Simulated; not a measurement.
# BrBeH3, PBE: a self-consistent calculation at fixed positions

Program: an electronic-structure code (development build), plane waves with its own PAW datasets. The cell is a known structure type with other elements put in, then strained and with its atoms displaced. It was generated, and needn't be a real material.

## Input

Lengths are in Å, energies in eV and positions fractional. Keys for the starting density, mixing and convergence are left out.

```yaml
crystal:
  lattice:
    - [3.511715, 0.015937, 0.003944]
    - [0.015937, 3.474088, 0.083804]
    - [0.003944, 0.083804, 3.490673]
  atoms:
    - { symbol: Br, position: [0.512869, 0.494026, 0.499468] }
    - { symbol: Be, position: [0.961995, 0.970944, 0.915761] }
    - { symbol: H, position: [0.982613, 0.011136, 0.53799] }
    - { symbol: H, position: [0.476704, 0.034283, 0.992988] }
    - { symbol: H, position: [0.984781, 0.447937, 0.03396] }
kpoints:
  mp_grid: { grid: [5, 5, 5], shift: [0.0, 0.0, 0.5] }
magnetization:
  spin_polarized: false
scf:
  occupations: { method: fermi_dirac }
  lower_state_search: "off"
hamiltonian:
  pseudopotentials: { kind: paw }
  xc: pbe
basis:
  ecutwfc: 420
```

## Result

- Free energy: -2919.1280 eV per cell, -583.8256 eV per atom (its zero depends on the PAW datasets)
- Energy extrapolated to zero smearing: -2919.0927 eV per cell
- Valence electrons: 12
- k-points at the start of the run: 63
- Spin: not polarised

Electrons near each atom are the smooth valence density's integral over a sphere (radii in Å: Br 1.40, Be 1.31, H 0.66). The spheres may overlap, only waves up to 11 Å⁻¹ are summed, and the values aren't ionic charges.

| Atom | Electrons |
|---|---|
| Br 1 | 5.93 |
| Be 2 | 1.97 |
| H 3 | 0.71 |
| H 4 | 0.58 |
| H 5 | 0.59 |

Long-wave Fourier components of the smooth valence density, as its integral over the cell times exp(-iG·r), in electrons:

| h k l | d, Å | Re | Im |
|---|---|---|---|
| 1 0 0 | 3.512 | -2.09 | 0.49 |
| 0 0 1 | 3.488 | -2.30 | 0.49 |
| 0 1 0 | 3.471 | -2.05 | -0.47 |
| 0 1 1 | 2.522 | 1.38 | 0.32 |
| 1 1 0 | 2.480 | 1.56 | -0.18 |
| 1 0 1 | 2.477 | 1.27 | 0.03 |
| 1 0 -1 | 2.472 | 1.35 | -0.41 |
| 1 -1 0 | 2.458 | 1.51 | -0.12 |
| 0 1 -1 | 2.403 | 1.25 | -0.66 |
| 1 1 1 | 2.056 | -2.19 | 0.14 |
| 1 -1 -1 | 2.041 | -2.08 | -0.27 |
| 1 1 -1 | 1.988 | -1.91 | -0.43 |
| 1 -1 1 | 1.979 | -1.95 | 0.28 |
| 2 0 0 | 1.756 | 1.25 | 0.17 |

This state isn't known to be the ground state.
